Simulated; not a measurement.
# Ba2Si2Zn2, r2SCAN with spin-orbit coupling: a self-consistent calculation at fixed positions

Program: an electronic-structure code (development build), plane waves with its own PAW datasets. The cell is strained, with displaced atoms. It was generated, and needn't be a real material.

## Input

Lengths are in Å, energies in eV and positions fractional. Keys for the starting density, mixing and convergence are left out.

```yaml
crystal:
  lattice:
    - [2.132267, 3.879182, -0.080017]
    - [-2.082729, 3.850581, 0.075669]
    - [-0.34363, -0.005541, 9.687202]
  atoms:
    - { symbol: Ba, position: [0.941264, 0.089862, 0.013144] }
    - { symbol: Ba, position: [0.984622, 0.997537, 0.497172] }
    - { symbol: Si, position: [0.336568, 0.322359, 0.249393] }
    - { symbol: Si, position: [0.6868, 0.711314, 0.760587] }
    - { symbol: Zn, position: [0.278969, 0.443399, 0.723837] }
    - { symbol: Zn, position: [0.708879, 0.623922, 0.261085] }
kpoints:
  mp_grid: { grid: [5, 5, 2], shift: [0.0, 0.0, 0.5] }
magnetization:
  noncollinear: true
  spin_orbit: true
scf:
  occupations: { method: methfessel_paxton, width: 0.0119 }
hamiltonian:
  pseudopotentials: { kind: paw_fr }
  xc: r2scan
basis:
  ecutwfc: 500
```

## Result

- Free energy: -19828.5332 eV per cell, -3304.7555 eV per atom (its zero depends on the PAW datasets)
- Energy extrapolated to zero smearing: -19828.5332 eV per cell
- Valence electrons: 52
- k-points at the start of the run: 25
- Spin: spinor wavefunctions, with every site's spin moment under 0.01 μB

Electrons near each atom are the smooth valence density's integral over a sphere (radii in Å: Ba 1.40, Si 1.40, Zn 1.40). The spheres may overlap, only waves up to 11 Å⁻¹ are summed, and the values aren't ionic charges.

| Atom | Electrons |
|---|---|
| Ba 1 | 7.39 |
| Ba 2 | 7.41 |
| Si 3 | 3.32 |
| Si 4 | 3.27 |
| Zn 5 | 11.40 |
| Zn 6 | 11.40 |

Long-wave Fourier components of the smooth valence density, as the integral over the cell of the density times exp(-iG·r), in electrons:

| h k l | d, Å | Re | Im |
|---|---|---|---|
| 0 0 1 | 9.668 | -2.47 | -1.00 |
| 0 0 2 | 4.834 | -12.8 | -2.40 |
| 1 1 0 | 3.865 | 0.76 | 1.23 |
| 1 0 0 | 3.715 | 3.47 | 2.14 |
| 0 1 0 | 3.675 | -7.92 | 0.95 |
| 1 1 -1 | 3.589 | 14.9 | -4.51 |
| 1 1 1 | 3.588 | -14.1 | -0.26 |
| 1 0 -1 | 3.545 | -14.7 | 1.63 |
| 0 1 1 | 3.509 | 7.30 | -4.23 |
| 1 0 1 | 3.396 | 14.9 | 2.57 |
| 0 1 -1 | 3.365 | -5.20 | -0.11 |
| 0 0 3 | 3.223 | 5.64 | -0.24 |
| 1 0 -2 | 3.041 | 15.2 | 1.54 |
| 1 1 -2 | 3.019 | 10.1 | -0.53 |

This state isn't known to be the ground state.
